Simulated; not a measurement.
# Nb2P2S2, PBE: a self-consistent calculation at fixed positions

Program: an electronic-structure code (development build), plane waves with its own PAW datasets. The cell is strained, with displaced atoms. It was generated, and needn't be a real material.

## Input

Lengths are in Å, energies in eV and positions fractional. Keys for the starting density, mixing and convergence are left out.

```yaml
crystal:
  lattice:
    - [0.012963, -0.110749, 4.783191]
    - [3.562154, -0.044265, 0.009432]
    - [1.698117, 6.034456, -2.526107]
  atoms:
    - { symbol: Nb, position: [0.636522, 0.923146, 0.259375] }
    - { symbol: Nb, position: [0.409809, 0.073601, 0.773035] }
    - { symbol: P, position: [0.263944, 0.430805, 0.988643] }
    - { symbol: P, position: [0.784308, 0.47977, 0.023655] }
    - { symbol: S, position: [0.214744, 0.818802, 0.392985] }
    - { symbol: S, position: [0.774192, 0.260436, 0.564325] }
kpoints:
  mp_grid: { grid: [4, 5, 3], shift: [0.0, 0.5, 0.5] }
magnetization:
  spin_polarized: false
scf:
  occupations: { method: fermi_dirac }
  lower_state_search: "off"
hamiltonian:
  pseudopotentials: { kind: paw }
  xc: pbe
basis:
  ecutwfc: 420
```

## Result

- Free energy: -12424.0742 eV per cell, -2070.6790 eV per atom (its zero depends on the PAW datasets)
- Energy extrapolated to zero smearing: -12424.0274 eV per cell
- Valence electrons: 48
- k-points at the start of the run: 31
- Spin: not polarised

Electrons near each atom are the smooth valence density's integral over a sphere (radii in Å: Nb 1.40, P 1.39, S 1.32). The spheres may overlap, only waves up to 11 Å⁻¹ are summed, and the values aren't ionic charges.

| Atom | Electrons |
|---|---|
| Nb 1 | 11.52 |
| Nb 2 | 11.35 |
| P 3 | 4.93 |
| P 4 | 4.80 |
| S 5 | 5.39 |
| S 6 | 5.41 |

Long-wave Fourier components of the smooth valence density, as its integral over the cell times exp(-iG·r), in electrons:

| h k l | d, Å | Re | Im |
|---|---|---|---|
| 0 0 1 | 5.995 | 0.32 | -1.51 |
| 1 0 -1 | 4.512 | -10.4 | 0.32 |
| 1 0 0 | 4.371 | -12.1 | 2.03 |
| 0 1 0 | 3.437 | 10.6 | -1.46 |
| 0 1 1 | 3.391 | 5.47 | -2.03 |
| 1 0 -2 | 3.138 | 4.80 | 1.65 |
| 1 0 1 | 2.998 | 5.06 | -2.73 |
| 0 0 2 | 2.998 | -7.24 | 3.19 |
| 1 1 0 | 2.862 | -8.29 | 0.64 |
| 1 -1 -1 | 2.849 | -6.66 | 1.03 |
| 0 1 -1 | 2.692 | -9.79 | -0.34 |
| 1 1 -1 | 2.632 | -6.81 | 1.28 |
| 0 1 2 | 2.627 | -14.9 | 1.34 |
| 1 -1 -2 | 2.581 | 1.07 | -0.18 |

This state isn't known to be the ground state.
